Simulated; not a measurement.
# SnTl2I6, r2SCAN: a self-consistent calculation at fixed positions

Program: an electronic-structure code (development build), plane waves with its own PAW datasets. The cell is a known structure type with other elements put in, at an estimated volume. It was generated, and needn't be a real material.

## Input

Lengths are in Å, energies in eV and positions fractional. Keys for the starting density, mixing and convergence are left out.

```yaml
crystal:
  lattice:
    - [0.0, 5.679671, 5.679671]
    - [5.679671, 0.0, 5.679671]
    - [5.679671, 5.679671, 0.0]
  atoms:
    - { symbol: Sn, position: [0.0, 0.0, 0.0] }
    - { symbol: Tl, position: [0.25, 0.25, 0.25] }
    - { symbol: Tl, position: [0.75, 0.75, 0.75] }
    - { symbol: I, position: [0.755, 0.245, 0.245] }
    - { symbol: I, position: [0.245, 0.755, 0.245] }
    - { symbol: I, position: [0.245, 0.755, 0.755] }
    - { symbol: I, position: [0.755, 0.245, 0.755] }
    - { symbol: I, position: [0.245, 0.245, 0.755] }
    - { symbol: I, position: [0.755, 0.755, 0.245] }
kpoints:
  mp_grid: { grid: [3, 3, 3], shift: [0.0, 0.0, 0.0] }
magnetization:
  spin_polarized: false
scf:
  occupations: { method: fermi_dirac }
  lower_state_search: "off"
hamiltonian:
  pseudopotentials: { kind: paw }
  xc: r2scan
basis:
  ecutwfc: 500
```

## Result

- Free energy: -74128.5198 eV per cell, -8236.5022 eV per atom (its zero depends on the PAW datasets)
- Energy extrapolated to zero smearing: -74128.5141 eV per cell
- Valence electrons: 142
- k-points at the start of the run: 4
- Spin: not polarised

Electrons near each atom are the smooth valence density's integral over a sphere (radii in Å: Sn 1.40, Tl 1.40, I 1.40). The spheres may overlap, only waves up to 11 Å⁻¹ are summed, and the values aren't ionic charges.

| Atom | Electrons |
|---|---|
| Sn 1 | 12.22 |
| Tl 2 | 11.08 |
| Tl 3 | 11.08 |
| I 4 | 15.13 |
| I 5 | 15.13 |
| I 6 | 15.13 |
| I 7 | 15.13 |
| I 8 | 15.13 |
| I 9 | 15.13 |

Long-wave Fourier components of the smooth valence density, as its integral over the cell times exp(-iG·r), in electrons:

| h k l | d, Å | Re | Im |
|---|---|---|---|
| 0 0 1 | 6.558 | 14.9 | 0.00 |
| 0 1 0 | 6.558 | 14.9 | 0.00 |
| 1 0 0 | 6.558 | 14.9 | 0.00 |
| 1 1 1 | 6.558 | 14.9 | 0.00 |
| 0 1 1 | 5.680 | 19.5 | 0.00 |
| 1 0 1 | 5.680 | 19.5 | 0.00 |
| 1 1 0 | 5.680 | 19.5 | 0.00 |
| 0 1 -1 | 4.016 | 2.45 | 0.00 |
| 1 0 -1 | 4.016 | 2.45 | 0.00 |
| 1 1 2 | 4.016 | 2.45 | 0.00 |
| 1 2 1 | 4.016 | 2.45 | 0.00 |
| 1 -1 0 | 4.016 | 2.45 | 0.00 |
| 2 1 1 | 4.016 | 2.45 | 0.00 |
| 1 1 -1 | 3.425 | 8.24 | 0.00 |

This state isn't known to be the ground state.
